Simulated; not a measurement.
# SnRb2I6, PBE: a self-consistent calculation at fixed positions

Program: an electronic-structure code (development build), plane waves with its own PAW datasets. The cell is strained, with displaced atoms. It was generated, and needn't be a real material.

## Input

Lengths are in Å, energies in eV and positions fractional. Keys for the starting density, mixing and convergence are left out.

```yaml
crystal:
  lattice:
    - [0.005709, 5.681201, 5.648171]
    - [5.569491, -0.055722, 5.709602]
    - [5.668254, 5.841395, -0.154485]
  atoms:
    - { symbol: Sn, position: [0.009339, 0.988389, 0.023783] }
    - { symbol: Rb, position: [0.259897, 0.24517, 0.23968] }
    - { symbol: Rb, position: [0.755433, 0.75557, 0.734537] }
    - { symbol: I, position: [0.725642, 0.222454, 0.25971] }
    - { symbol: I, position: [0.223322, 0.762943, 0.251381] }
    - { symbol: I, position: [0.246459, 0.734156, 0.764071] }
    - { symbol: I, position: [0.756466, 0.265371, 0.765045] }
    - { symbol: I, position: [0.240877, 0.228352, 0.749425] }
    - { symbol: I, position: [0.770166, 0.752375, 0.243368] }
kpoints:
  mp_grid: { grid: [3, 3, 3], shift: [0.0, 0.0, 0.0] }
magnetization:
  spin_polarized: false
scf:
  occupations: { method: fermi_dirac }
  lower_state_search: "off"
hamiltonian:
  pseudopotentials: { kind: paw }
  xc: pbe
basis:
  ecutwfc: 420
```

## Result

- Free energy: -57643.0397 eV per cell, -6404.7822 eV per atom (its zero depends on the PAW datasets)
- Energy extrapolated to zero smearing: -57643.0294 eV per cell
- Valence electrons: 134
- k-points at the start of the run: 14
- Spin: not polarised

Electrons near each atom are the smooth valence density's integral over a sphere (radii in Å: Sn 1.40, Rb 1.40, I 1.40). The spheres may overlap, only waves up to 11 Å⁻¹ are summed, and the values aren't ionic charges.

| Atom | Electrons |
|---|---|
| Sn 1 | 12.34 |
| Rb 2 | 7.43 |
| Rb 3 | 7.43 |
| I 4 | 15.17 |
| I 5 | 15.20 |
| I 6 | 15.11 |
| I 7 | 15.11 |
| I 8 | 15.14 |
| I 9 | 15.15 |

Long-wave Fourier components of the smooth valence density, as the integral over the cell of the density times exp(-iG·r), in electrons:

| h k l | d, Å | Re | Im |
|---|---|---|---|
| 0 0 1 | 6.761 | 14.1 | -1.79 |
| 0 1 0 | 6.606 | 15.7 | 1.15 |
| 1 1 1 | 6.526 | 24.4 | -1.08 |
| 1 0 0 | 6.518 | 15.8 | -0.66 |
| 1 0 1 | 5.785 | 26.7 | -3.20 |
| 1 1 0 | 5.753 | 26.2 | 5.81 |
| 0 1 1 | 5.615 | 26.2 | -5.39 |
| 0 1 -1 | 4.157 | -4.83 | 6.57 |
| 1 1 2 | 4.066 | -3.82 | 1.52 |
| 1 0 -1 | 4.050 | -3.90 | -0.33 |
| 2 1 1 | 4.005 | -3.72 | 3.62 |
| 1 -1 0 | 3.994 | -3.89 | -6.74 |
| 1 2 1 | 3.987 | -2.66 | -13.9 |
| 1 0 2 | 3.536 | 5.60 | -3.11 |

This state isn't known to be the ground state.
